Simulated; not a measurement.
# Ge2Lu2Se2, PBE: a self-consistent calculation at fixed positions

Program: an electronic-structure code (development build), plane waves with its own PAW datasets. The cell is a known structure type with other elements put in, then strained and with its atoms displaced. It was generated, and needn't be a real material.

## Input

Lengths are in Å, energies in eV and positions fractional. Keys for the starting density, mixing and convergence are left out.

```yaml
crystal:
  lattice:
    - [3.96779, 0.098914, 0.054904]
    - [0.098914, 3.836566, -0.11217]
    - [0.122603, -0.250482, 8.508255]
  atoms:
    - { symbol: Ge, position: [0.969024, 0.989826, 0.009832] }
    - { symbol: Ge, position: [0.523821, 0.426424, 0.008577] }
    - { symbol: Lu, position: [0.026194, 0.507323, 0.304671] }
    - { symbol: Lu, position: [0.510808, 0.014827, 0.721965] }
    - { symbol: Se, position: [0.948795, 0.50499, 0.628355] }
    - { symbol: Se, position: [0.492016, 0.022678, 0.395004] }
kpoints:
  mp_grid: { grid: [5, 5, 2], shift: [0.5, 0.5, 0.5] }
magnetization:
  spin_polarized: false
scf:
  occupations: { method: fermi_dirac, width: 0.0818 }
  lower_state_search: "off"
hamiltonian:
  pseudopotentials: { kind: paw }
  xc: pbe
basis:
  ecutwfc: 420
```

## Result

- Free energy: -48998.9192 eV per cell, -8166.4865 eV per atom (its zero depends on the PAW datasets)
- Energy extrapolated to zero smearing: -48998.8931 eV per cell
- Valence electrons: 110
- k-points at the start of the run: 25
- Spin: not polarised

Electrons near each atom are the smooth valence density's integral over a sphere (radii in Å: Ge 1.40, Lu 1.40, Se 1.40). The spheres may overlap, only waves up to 11 Å⁻¹ are summed, and the values aren't ionic charges.

| Atom | Electrons |
|---|---|
| Ge 1 | 12.89 |
| Ge 2 | 12.92 |
| Lu 3 | 22.87 |
| Lu 4 | 22.93 |
| Se 5 | 15.22 |
| Se 6 | 15.21 |

Long-wave Fourier components of the smooth valence density, as its integral over the cell times exp(-iG·r), in electrons:

| h k l | d, Å | Re | Im |
|---|---|---|---|
| 0 0 1 | 8.494 | -8.09 | 1.14 |
| 0 0 2 | 4.247 | -9.25 | 2.81 |
| 1 0 0 | 3.962 | -0.97 | 5.31 |
| 0 1 0 | 3.828 | 0.95 | -6.50 |
| 1 0 1 | 3.634 | -8.63 | -18.2 |
| 0 1 -1 | 3.571 | 2.02 | -22.8 |
| 1 0 -1 | 3.550 | 5.67 | 22.5 |
| 0 1 1 | 3.414 | 3.95 | 16.6 |
| 1 0 2 | 2.942 | 6.27 | -0.34 |
| 0 1 -2 | 2.932 | 0.87 | -7.39 |
| 1 0 -2 | 2.854 | -6.63 | 8.19 |
| 0 0 3 | 2.832 | 52.8 | -11.7 |
| 1 1 0 | 2.827 | -35.2 | 9.36 |
| 0 1 2 | 2.763 | 1.66 | 0.96 |

This state isn't known to be the ground state.
